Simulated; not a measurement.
# PdRb2NaF6, r2SCAN: a self-consistent calculation at fixed positions

Program: an electronic-structure code (development build), plane waves with its own PAW datasets. The cell is a known structure type with other elements put in, at an estimated volume. It was generated, and needn't be a real material.

## Input

Lengths are in Å, energies in eV and positions fractional. Keys for the starting density, mixing and convergence are left out.

```yaml
crystal:
  lattice:
    - [0.0, 4.314034, 4.314034]
    - [4.314034, 0.0, 4.314034]
    - [4.314034, 4.314034, 0.0]
  atoms:
    - { symbol: Pd, position: [0.0, 0.0, 0.0] }
    - { symbol: Rb, position: [0.25, 0.25, 0.25] }
    - { symbol: Rb, position: [0.75, 0.75, 0.75] }
    - { symbol: Na, position: [0.5, 0.5, 0.5] }
    - { symbol: F, position: [0.76, 0.24, 0.24] }
    - { symbol: F, position: [0.24, 0.76, 0.24] }
    - { symbol: F, position: [0.24, 0.76, 0.76] }
    - { symbol: F, position: [0.76, 0.24, 0.76] }
    - { symbol: F, position: [0.24, 0.24, 0.76] }
    - { symbol: F, position: [0.76, 0.76, 0.24] }
kpoints:
  mp_grid: { grid: [4, 4, 4], shift: [0.0, 0.0, 0.0] }
magnetization:
  spin_polarized: false
scf:
  occupations: { method: fermi_dirac }
  lower_state_search: "off"
hamiltonian:
  pseudopotentials: { kind: paw }
  xc: r2scan
basis:
  ecutwfc: 500
```

## Result

- Free energy: -19896.0048 eV per cell, -1989.6005 eV per atom (its zero depends on the PAW datasets)
- Energy extrapolated to zero smearing: -19895.9072 eV per cell
- Valence electrons: 87
- k-points at the start of the run: 8
- Spin: not polarised

Electrons near each atom are the smooth valence density's integral over a sphere (radii in Å: Pd 1.40, Rb 1.40, Na 1.40, F 0.96). The spheres may overlap, only waves up to 11 Å⁻¹ are summed, and the values aren't ionic charges.

| Atom | Electrons |
|---|---|
| Pd 1 | 17.21 |
| Rb 2 | 7.45 |
| Rb 3 | 7.45 |
| Na 4 | 8.48 |
| F 5 | 6.69 |
| F 6 | 6.69 |
| F 7 | 6.69 |
| F 8 | 6.69 |
| F 9 | 6.69 |
| F 10 | 6.69 |

Long-wave Fourier components of the smooth valence density, as its integral over the cell times exp(-iG·r), in electrons:

| h k l | d, Å | Re | Im |
|---|---|---|---|
| 0 0 1 | 4.981 | 9.52 | 0.00 |
| 0 1 0 | 4.981 | 9.52 | 0.00 |
| 1 0 0 | 4.981 | 9.52 | 0.00 |
| 1 1 1 | 4.981 | 9.52 | 0.00 |
| 0 1 1 | 4.314 | 22.4 | 0.00 |
| 1 0 1 | 4.314 | 22.4 | 0.00 |
| 1 1 0 | 4.314 | 22.4 | 0.00 |
| 0 1 -1 | 3.050 | 15.8 | 0.00 |
| 1 0 -1 | 3.050 | 15.8 | 0.00 |
| 1 1 2 | 3.050 | 15.8 | 0.00 |
| 1 2 1 | 3.050 | 15.8 | 0.00 |
| 1 -1 0 | 3.050 | 15.8 | 0.00 |
| 2 1 1 | 3.050 | 15.8 | 0.00 |
| 1 1 -1 | 2.602 | 3.24 | 0.00 |

This state isn't known to be the ground state.
